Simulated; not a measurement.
# LaNiF3, PBE with spin-orbit coupling: a self-consistent calculation at fixed positions

Program: an electronic-structure code (development build), plane waves with its own PAW datasets. The cell is a known structure type with other elements put in, then strained and with its atoms displaced. It was generated, and needn't be a real material.

## Input

Lengths are in Å, energies in eV and positions fractional. Keys for the starting density, mixing and convergence are left out.

```yaml
crystal:
  lattice:
    - [3.789206, -0.068052, -0.022452]
    - [-0.068052, 3.887582, 0.229032]
    - [-0.022452, 0.229032, 3.961612]
  atoms:
    - { symbol: La, position: [0.006423, 0.98392, 0.00429] }
    - { symbol: Ni, position: [0.499493, 0.513544, 0.466043], spin: 2, spin_axis: [0.37348, 0.92082, -0.11228] }
    - { symbol: F, position: [0.475993, 0.511509, 0.047689] }
    - { symbol: F, position: [0.987286, 0.508904, 0.519381] }
    - { symbol: F, position: [0.514093, 0.972025, 0.536122] }
kpoints:
  mp_grid: { grid: [5, 5, 5], shift: [0.5, 0.0, 0.0] }
magnetization:
  noncollinear: true
  spin_orbit: true
scf:
  occupations: { method: fermi_dirac }
hamiltonian:
  pseudopotentials: { kind: paw_fr }
  xc: pbe
basis:
  ecutwfc: 420
```

## Result

- Free energy: -14520.2851 eV per cell, -2904.0570 eV per atom (its zero depends on the PAW datasets)
- Energy extrapolated to zero smearing: -14520.2294 eV per cell
- Valence electrons: 50
- k-points at the start of the run: 125
- Spin: spinor wavefunctions
- Total spin moment of the cell: about (0.7, 0.2, -0.1) μB

Electrons near each atom are the smooth valence density's integral over a sphere (radii in Å: La 1.40, Ni 1.38, F 0.96). The spheres may overlap, only waves up to 11 Å⁻¹ are summed, and the values aren't ionic charges. The spin moments are the program's own, under a smooth weight round each atom that overlaps its neighbours', so an atom can show some of a neighbour's spin and they needn't add up to the total.

| Atom | Electrons | Spin moment (x, y, z), μB |
|---|---|---|
| La 1 | 8.28 | -0.07, -0.02, 0.01 |
| Ni 2 | 19.28 | 0.70, 0.26, -0.07 |
| F 3 | 6.87 | 0.10, 0.04, -0.01 |
| F 4 | 6.80 | 0.10, 0.04, -0.01 |
| F 5 | 6.79 | 0.08, 0.03, -0.01 |

Long-wave Fourier components of the smooth valence density, as its integral over the cell times exp(-iG·r), in electrons:

| h k l | d, Å | Re | Im |
|---|---|---|---|
| 0 0 1 | 3.941 | -15.0 | -3.05 |
| 0 1 0 | 3.866 | -15.4 | 3.68 |
| 1 0 0 | 3.787 | -15.3 | -0.18 |
| 0 1 1 | 2.936 | 12.3 | 3.29 |
| 1 -1 0 | 2.753 | 11.4 | 2.47 |
| 1 0 -1 | 2.743 | 11.6 | -5.33 |
| 1 0 1 | 2.719 | 10.8 | 1.94 |
| 1 1 0 | 2.660 | 10.9 | -1.00 |
| 0 1 -1 | 2.612 | 10.7 | -6.09 |
| 1 -1 -1 | 2.358 | 3.70 | 4.56 |
| 1 1 1 | 2.284 | 3.99 | -3.54 |
| 1 -1 1 | 2.168 | 3.57 | -5.99 |
| 1 1 -1 | 2.133 | 3.37 | 6.90 |
| 0 0 2 | 1.971 | 21.5 | -0.57 |

This state isn't known to be the ground state.
